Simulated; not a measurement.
# Mg2Si, a composed functional: a self-consistent calculation at fixed positions

Program: an electronic-structure code (development build), plane waves with its own PAW datasets. The cell is strained, with displaced atoms. It was generated, and needn't be a real material.

## Input

Lengths are in Å, energies in eV and positions fractional. Keys for the starting density, mixing and convergence are left out.

```yaml
crystal:
  lattice:
    - [0.006414, 3.340924, 3.312764]
    - [3.178473, 0.049586, 3.269593]
    - [3.168853, 3.288132, 0.059205]
  atoms:
    - { symbol: Mg, position: [0.264186, 0.233396, 0.25608] }
    - { symbol: Mg, position: [0.745855, 0.688996, 0.801109] }
    - { symbol: Si, position: [0.98727, 0.029618, 0.066512] }
kpoints:
  mp_grid: { grid: [3, 3, 3], shift: [0, 0, 0] }
magnetization:
  spin_polarized: false
scf:
  occupations: { method: methfessel_paxton, width: 0.0735 }
hamiltonian:
  pseudopotentials: { kind: paw }
  xc:
    exchange: pbe
    correlation: pbe
    exx: { coeff: 0.342, omega: 0.248 }
basis:
  ecutwfc: 420
```

## Result

The hybrid ran on the mesh above. Its free energy and density were then corrected to a 5×5×5 mesh, by adding the change that a PBE run showed between the two meshes.

- Free energy: -4485.0172 eV per cell, -1495.0057 eV per atom (its zero depends on the PAW datasets)
- Valence electrons: 24
- k-points at the start of the run: 14
- Spin: not polarised

Electrons near each atom are the smooth valence density's integral over a sphere (radii in Å: Mg 1.40, Si 1.40). The spheres may overlap, only waves up to 11 Å⁻¹ are summed, and the values aren't ionic charges.

| Atom | Electrons |
|---|---|
| Mg 1 | 8.89 |
| Mg 2 | 8.93 |
| Si 3 | 3.32 |

Long-wave Fourier components of the smooth valence density, as its integral over the cell times exp(-iG·r), in electrons:

| h k l | d, Å | Re | Im |
|---|---|---|---|
| 1 1 1 | 3.783 | 2.52 | -0.98 |
| 1 0 0 | 3.773 | 1.03 | 0.19 |
| 0 1 0 | 3.710 | -0.27 | -0.91 |
| 0 0 1 | 3.695 | 3.80 | -1.14 |
| 1 0 1 | 3.288 | -12.9 | 2.58 |
| 1 1 0 | 3.260 | -12.6 | -3.20 |
| 0 1 1 | 3.170 | -13.4 | -1.71 |
| 2 1 1 | 2.352 | 12.7 | -0.08 |
| 1 -1 0 | 2.284 | 12.1 | -3.31 |
| 1 1 2 | 2.281 | 12.4 | -1.97 |
| 0 1 -1 | 2.280 | 11.0 | 4.90 |
| 1 2 1 | 2.279 | 11.8 | 3.22 |
| 1 0 -1 | 2.267 | 12.2 | 1.88 |
| 2 1 2 | 1.992 | 0.24 | 0.04 |

This state isn't known to be the ground state.
